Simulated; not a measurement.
# Sc2Si4, PBE: a self-consistent calculation at fixed positions

Program: an electronic-structure code (development build), plane waves with its own PAW datasets. The cell is strained, with displaced atoms. It was generated, and needn't be a real material.

## Input

Lengths are in Å, energies in eV and positions fractional. Keys for the starting density, mixing and convergence are left out.

```yaml
crystal:
  lattice:
    - [1.788829, 3.281732, -3.901253]
    - [-1.866713, 3.229409, -0.079683]
    - [2.015012, 3.217739, 3.955795]
  atoms:
    - { symbol: Sc, position: [0.977733, 0.006744, 0.954952] }
    - { symbol: Sc, position: [0.494212, 0.960192, 0.442112] }
    - { symbol: Si, position: [0.412735, 0.354994, 0.966392] }
    - { symbol: Si, position: [0.863552, 0.365876, 0.387243] }
    - { symbol: Si, position: [0.109216, 0.653193, 0.602044] }
    - { symbol: Si, position: [0.600643, 0.706335, 0.07162] }
kpoints:
  mp_grid: { grid: [4, 6, 4], shift: [0.0, 0.5, 0.0] }
magnetization:
  spin_polarized: false
scf:
  occupations: { method: fermi_dirac }
  lower_state_search: "off"
hamiltonian:
  pseudopotentials: { kind: paw }
  xc: pbe
basis:
  ecutwfc: 420
```

## Result

- Free energy: -6814.0363 eV per cell, -1135.6727 eV per atom (its zero depends on the PAW datasets)
- Energy extrapolated to zero smearing: -6813.9779 eV per cell
- Valence electrons: 38
- k-points at the start of the run: 48
- Spin: not polarised

Electrons near each atom are the smooth valence density's integral over a sphere (radii in Å: Sc 1.40, Si 1.40). The spheres may overlap, only waves up to 11 Å⁻¹ are summed, and the values aren't ionic charges.

| Atom | Electrons |
|---|---|
| Sc 1 | 9.70 |
| Sc 2 | 9.84 |
| Si 3 | 4.20 |
| Si 4 | 4.06 |
| Si 5 | 3.73 |
| Si 6 | 4.48 |

Long-wave Fourier components of the smooth valence density, as its integral over the cell times exp(-iG·r), in electrons:

| h k l | d, Å | Re | Im |
|---|---|---|---|
| 0 0 1 | 5.130 | 1.09 | -1.46 |
| 1 0 0 | 4.926 | -0.75 | 1.42 |
| 1 0 -1 | 3.923 | 7.31 | -4.15 |
| 1 1 0 | 3.424 | 0.19 | -1.23 |
| 0 1 1 | 3.312 | 0.68 | -2.20 |
| 1 0 1 | 3.271 | 10.5 | 5.80 |
| 1 1 1 | 3.239 | 8.53 | 7.04 |
| 0 1 0 | 3.238 | 10.4 | 1.79 |
| 1 1 -1 | 2.571 | 11.9 | -1.52 |
| 0 0 2 | 2.565 | 9.88 | 6.35 |
| 2 1 0 | 2.519 | 12.1 | 2.83 |
| 0 1 2 | 2.478 | 8.28 | 6.92 |
| 1 0 -2 | 2.464 | 0.53 | 0.92 |
| 2 0 0 | 2.463 | 10.6 | 1.75 |

This state isn't known to be the ground state.
